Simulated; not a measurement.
# Se6NaTl2Rh, r2SCAN: a self-consistent calculation at fixed positions

Program: an electronic-structure code (development build), plane waves with its own PAW datasets. The cell is a known structure type with other elements put in, then strained and with its atoms displaced. It was generated, and needn't be a real material.

## Input

Lengths are in Å, energies in eV and positions fractional. Keys for the starting density, mixing and convergence are left out.

```yaml
crystal:
  lattice:
    - [0.016014, 4.85754, 5.061334]
    - [4.910876, 0.000194, 5.077154]
    - [4.959406, 4.921889, -0.048336]
  atoms:
    - { symbol: Se, position: [0.756488, 0.249131, 0.235758] }
    - { symbol: Se, position: [0.249663, 0.789334, 0.23058] }
    - { symbol: Se, position: [0.208634, 0.750469, 0.806775] }
    - { symbol: Se, position: [0.767183, 0.223806, 0.745118] }
    - { symbol: Se, position: [0.239134, 0.20631, 0.790534] }
    - { symbol: Se, position: [0.771212, 0.758957, 0.252666] }
    - { symbol: Na, position: [0.498338, 0.490983, 0.50395] }
    - { symbol: Tl, position: [0.22401, 0.254412, 0.251527] }
    - { symbol: Tl, position: [0.762526, 0.713454, 0.807803] }
    - { symbol: Rh, position: [0.01515, 0.017694, 0.98729] }
kpoints:
  mp_grid: { grid: [3, 3, 3], shift: [0.5, 0.0, 0.0] }
magnetization:
  spin_polarized: false
scf:
  occupations: { method: cold, width: 0.2722 }
  lower_state_search: "off"
hamiltonian:
  pseudopotentials: { kind: paw }
  xc: r2scan
basis:
  ecutwfc: 500
```

## Result

- Free energy: -63688.7025 eV per cell, -6368.8703 eV per atom (its zero depends on the PAW datasets)
- Energy extrapolated to zero smearing: -63688.6905 eV per cell
- Valence electrons: 148
- k-points at the start of the run: 14
- Spin: not polarised

Electrons near each atom are the smooth valence density's integral over a sphere (radii in Å: Se 1.40, Na 1.40, Tl 1.40, Rh 1.40). The spheres may overlap, only waves up to 11 Å⁻¹ are summed, and the values aren't ionic charges.

| Atom | Electrons |
|---|---|
| Se 1 | 14.99 |
| Se 2 | 15.01 |
| Se 3 | 15.07 |
| Se 4 | 14.95 |
| Se 5 | 15.28 |
| Se 6 | 14.86 |
| Na 7 | 8.61 |
| Tl 8 | 11.14 |
| Tl 9 | 11.14 |
| Rh 10 | 17.06 |

Long-wave Fourier components of the smooth valence density, as its integral over the cell times exp(-iG·r), in electrons:

| h k l | d, Å | Re | Im |
|---|---|---|---|
| 0 0 1 | 5.798 | 21.2 | -0.58 |
| 1 1 1 | 5.725 | 6.36 | -2.27 |
| 0 1 0 | 5.722 | 14.4 | -2.10 |
| 1 0 0 | 5.698 | 17.8 | -0.99 |
| 1 1 0 | 5.093 | 29.4 | -6.85 |
| 0 1 1 | 4.927 | 29.7 | 5.23 |
| 1 0 1 | 4.889 | 29.7 | -3.45 |
| 1 0 -1 | 3.552 | 13.4 | -9.14 |
| 0 1 -1 | 3.550 | 11.3 | 2.91 |
| 1 2 1 | 3.530 | 10.9 | -3.18 |
| 2 1 1 | 3.505 | 10.9 | 3.57 |
| 1 1 2 | 3.493 | 10.6 | -6.27 |
| 1 -1 0 | 3.448 | 11.3 | -6.66 |
| 1 1 -1 | 3.070 | 5.18 | -5.12 |

This state isn't known to be the ground state.
